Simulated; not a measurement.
# Mo4Fe8, PBEsol with spin-orbit coupling: a self-consistent calculation at fixed positions

Program: an electronic-structure code (development build), plane waves with its own PAW datasets. The cell is strained, with displaced atoms. It was generated, and needn't be a real material.

## Input

Lengths are in Å, energies in eV and positions fractional. Keys for the starting density, mixing and convergence are left out.

```yaml
crystal:
  lattice:
    - [4.621399, 0.105988, 0.012528]
    - [-2.218911, 4.036059, 0.009875]
    - [0.020821, 0.03097, 7.781714]
  atoms:
    - { symbol: Mo, position: [0.354877, 0.638586, 0.584901] }
    - { symbol: Mo, position: [0.69545, 0.381248, 0.073329] }
    - { symbol: Mo, position: [0.361255, 0.667384, 0.931715] }
    - { symbol: Mo, position: [0.61896, 0.322602, 0.428094] }
    - { symbol: Fe, position: [0.024423, 0.992948, 0.50799] }
    - { symbol: Fe, position: [0.005029, 0.983465, 0.990129] }
    - { symbol: Fe, position: [0.137242, 0.340786, 0.262065] }
    - { symbol: Fe, position: [0.808081, 0.145678, 0.752587] }
    - { symbol: Fe, position: [0.651811, 0.798758, 0.258237] }
    - { symbol: Fe, position: [0.870618, 0.653159, 0.736863] }
    - { symbol: Fe, position: [0.188354, 0.825795, 0.25751] }
    - { symbol: Fe, position: [0.344351, 0.167238, 0.728347] }
kpoints:
  mp_grid: { grid: [5, 5, 3], shift: [0.5, 0.0, 0.0] }
magnetization:
  noncollinear: true
  spin_orbit: true
scf:
  occupations: { method: fermi_dirac }
hamiltonian:
  pseudopotentials: { kind: paw_fr }
  xc: pbesol
basis:
  ecutwfc: 420
```

## Result

- Free energy: -55186.0226 eV per cell, -4598.8352 eV per atom (its zero depends on the PAW datasets)
- Energy extrapolated to zero smearing: -55185.7190 eV per cell
- Valence electrons: 184
- k-points at the start of the run: 38
- Spin: spinor wavefunctions, with every site's spin moment under 0.01 μB

Electrons near each atom are the smooth valence density's integral over a sphere (radii in Å: Mo 1.40, Fe 1.40). The spheres may overlap, only waves up to 11 Å⁻¹ are summed, and the values aren't ionic charges.

| Atom | Electrons |
|---|---|
| Mo 1 | 12.90 |
| Mo 2 | 12.72 |
| Mo 3 | 12.71 |
| Mo 4 | 12.87 |
| Fe 5 | 16.55 |
| Fe 6 | 16.19 |
| Fe 7 | 16.43 |
| Fe 8 | 16.50 |
| Fe 9 | 16.45 |
| Fe 10 | 16.54 |
| Fe 11 | 16.51 |
| Fe 12 | 16.68 |

Long-wave Fourier components of the smooth valence density, as its integral over the cell times exp(-iG·r), in electrons:

| h k l | d, Å | Re | Im |
|---|---|---|---|
| 0 0 1 | 7.782 | -5.14 | 2.14 |
| 1 0 0 | 4.101 | 15.4 | -2.30 |
| 0 1 0 | 4.086 | 13.2 | 4.66 |
| 1 -1 0 | 3.944 | 18.5 | -4.34 |
| 0 0 2 | 3.891 | -28.4 | -1.63 |
| 1 0 1 | 3.640 | -5.41 | 6.07 |
| 0 1 1 | 3.629 | 8.20 | 9.16 |
| 1 0 -1 | 3.615 | 10.9 | 4.23 |
| 0 1 -1 | 3.606 | -11.4 | -1.28 |
| 1 -1 1 | 3.519 | 6.56 | 3.22 |
| 1 -1 -1 | 3.517 | -13.1 | 2.66 |
| 1 0 2 | 2.834 | 1.99 | -1.41 |
| 0 1 2 | 2.829 | 3.72 | 2.46 |
| 1 0 -2 | 2.811 | 1.18 | -0.90 |

A later search on this cell and these settings reached a state 12 meV per atom lower, so the state above isn't the ground state.
